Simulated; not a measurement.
# Na2Ag, a composed functional: a self-consistent calculation at fixed positions

Program: an electronic-structure code (development build), plane waves with its own PAW datasets. The cell is a known structure type with other elements put in, at an estimated volume. It was generated, and needn't be a real material.

## Input

Lengths are in Å, energies in eV and positions fractional. Keys for the starting density, mixing and convergence are left out.

```yaml
crystal:
  lattice:
    - [4.373977, 0.0, 0.0]
    - [-2.186988, 3.787979, 0.0]
    - [0.0, 0.0, 3.831507]
  atoms:
    - { symbol: Na, position: [0.3333, 0.6667, 0.5] }
    - { symbol: Na, position: [0.6666, 0.3333, 0.5] }
    - { symbol: Ag, position: [0.0, 0.0, 0.0] }
kpoints:
  mp_grid: { grid: [3, 3, 3], shift: [0, 0, 0] }
magnetization:
  spin_polarized: false
scf:
  occupations: { method: fermi_dirac }
hamiltonian:
  pseudopotentials: { kind: paw }
  xc:
    exchange: pbe
    correlation: pbe
    exx: { coeff: 0.301, omega: 0.186 }
basis:
  ecutwfc: 420
```

## Result

The hybrid ran on the mesh above. Its free energy and density were then corrected to a 5×5×5 mesh, by adding the change that a PBE run showed between the two meshes.

- Free energy: -10566.7174 eV per cell, -3522.2391 eV per atom (its zero depends on the PAW datasets)
- Valence electrons: 37
- k-points at the start of the run: 8
- Spin: not polarised

Electrons near each atom are the smooth valence density's integral over a sphere (radii in Å: Na 1.40, Ag 1.40). The spheres may overlap, only waves up to 11 Å⁻¹ are summed, and the values aren't ionic charges.

| Atom | Electrons |
|---|---|
| Na 1 | 8.37 |
| Na 2 | 8.37 |
| Ag 3 | 18.01 |

Long-wave Fourier components of the smooth valence density, as its integral over the cell times exp(-iG·r), in electrons:

| h k l | d, Å | Re | Im |
|---|---|---|---|
| 0 0 1 | 3.832 | 0.23 | 0.00 |
| 0 1 0 | 3.788 | 7.41 | 0.00 |
| 1 -1 0 | 3.788 | 7.41 | 0.00 |
| 1 0 0 | 3.788 | 7.41 | 0.00 |
| 0 1 1 | 2.694 | 17.9 | 0.00 |
| 0 1 -1 | 2.694 | 17.9 | 0.00 |
| 1 0 1 | 2.694 | 17.9 | 0.00 |
| 1 0 -1 | 2.694 | 17.9 | 0.00 |
| 1 -1 1 | 2.694 | 17.9 | 0.00 |
| 1 -1 -1 | 2.694 | 17.9 | 0.00 |
| 1 -2 0 | 2.187 | 20.8 | 0.00 |
| 1 1 0 | 2.187 | 20.8 | 0.00 |
| 2 -1 0 | 2.187 | 20.8 | 0.01 |
| 0 0 2 | 1.916 | 18.2 | 0.00 |

This state isn't known to be the ground state.
